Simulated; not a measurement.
# Sb3S, BLYP: a self-consistent calculation at fixed positions

Program: an electronic-structure code (development build), plane waves with its own PAW datasets. The cell is a known structure type with other elements put in, at an estimated volume. It was generated, and needn't be a real material.

## Input

Lengths are in Å, energies in eV and positions fractional. Keys for the starting density, mixing and convergence are left out.

```yaml
crystal:
  lattice:
    - [-3.101273, 3.101273, 3.101273]
    - [3.101273, -3.101273, 3.101273]
    - [3.101273, 3.101273, -3.101273]
  atoms:
    - { symbol: Sb, position: [0.0, 0.5, 0.5] }
    - { symbol: Sb, position: [0.5, 0.0, 0.5] }
    - { symbol: Sb, position: [0.5, 0.5, 0.0] }
    - { symbol: S, position: [0.0, 0.0, 0.0] }
kpoints:
  mp_grid: { grid: [4, 4, 4], shift: [0.0, 0.0, 0.0] }
magnetization:
  spin_polarized: false
scf:
  occupations: { method: gaussian, width: 0.0131 }
  lower_state_search: "off"
hamiltonian:
  pseudopotentials: { kind: paw }
  xc: blyp
basis:
  ecutwfc: 420
```

## Result

- Free energy: -20409.7736 eV per cell, -5102.4434 eV per atom (its zero depends on the PAW datasets)
- Energy extrapolated to zero smearing: -20409.7728 eV per cell
- Valence electrons: 51
- k-points at the start of the run: 8
- Spin: not polarised

Electrons near each atom are the smooth valence density's integral over a sphere (radii in Å: Sb 1.40, S 1.32). The spheres may overlap, only waves up to 11 Å⁻¹ are summed, and the values aren't ionic charges.

| Atom | Electrons |
|---|---|
| Sb 1 | 12.96 |
| Sb 2 | 12.96 |
| Sb 3 | 12.96 |
| S 4 | 5.06 |

Long-wave Fourier components of the smooth valence density, as its integral over the cell times exp(-iG·r), in electrons:

| h k l | d, Å | Re | Im |
|---|---|---|---|
| 0 0 1 | 4.386 | -7.23 | 0.00 |
| 0 1 0 | 4.386 | -7.23 | 0.00 |
| 0 1 -1 | 4.386 | -7.23 | 0.00 |
| 1 0 0 | 4.386 | -7.23 | 0.00 |
| 1 0 -1 | 4.386 | -7.23 | 0.00 |
| 1 -1 0 | 4.386 | -7.23 | 0.00 |
| 1 1 -1 | 3.101 | 30.0 | 0.00 |
| 1 -1 1 | 3.101 | 30.0 | 0.00 |
| 1 -1 -1 | 3.101 | 30.0 | 0.00 |
| 0 1 1 | 2.532 | -5.68 | 0.00 |
| 0 1 -2 | 2.532 | -5.68 | 0.00 |
| 0 2 -1 | 2.532 | -5.68 | 0.00 |
| 1 0 1 | 2.532 | -5.68 | 0.00 |
| 1 0 -2 | 2.532 | -5.68 | 0.00 |

This state isn't known to be the ground state.
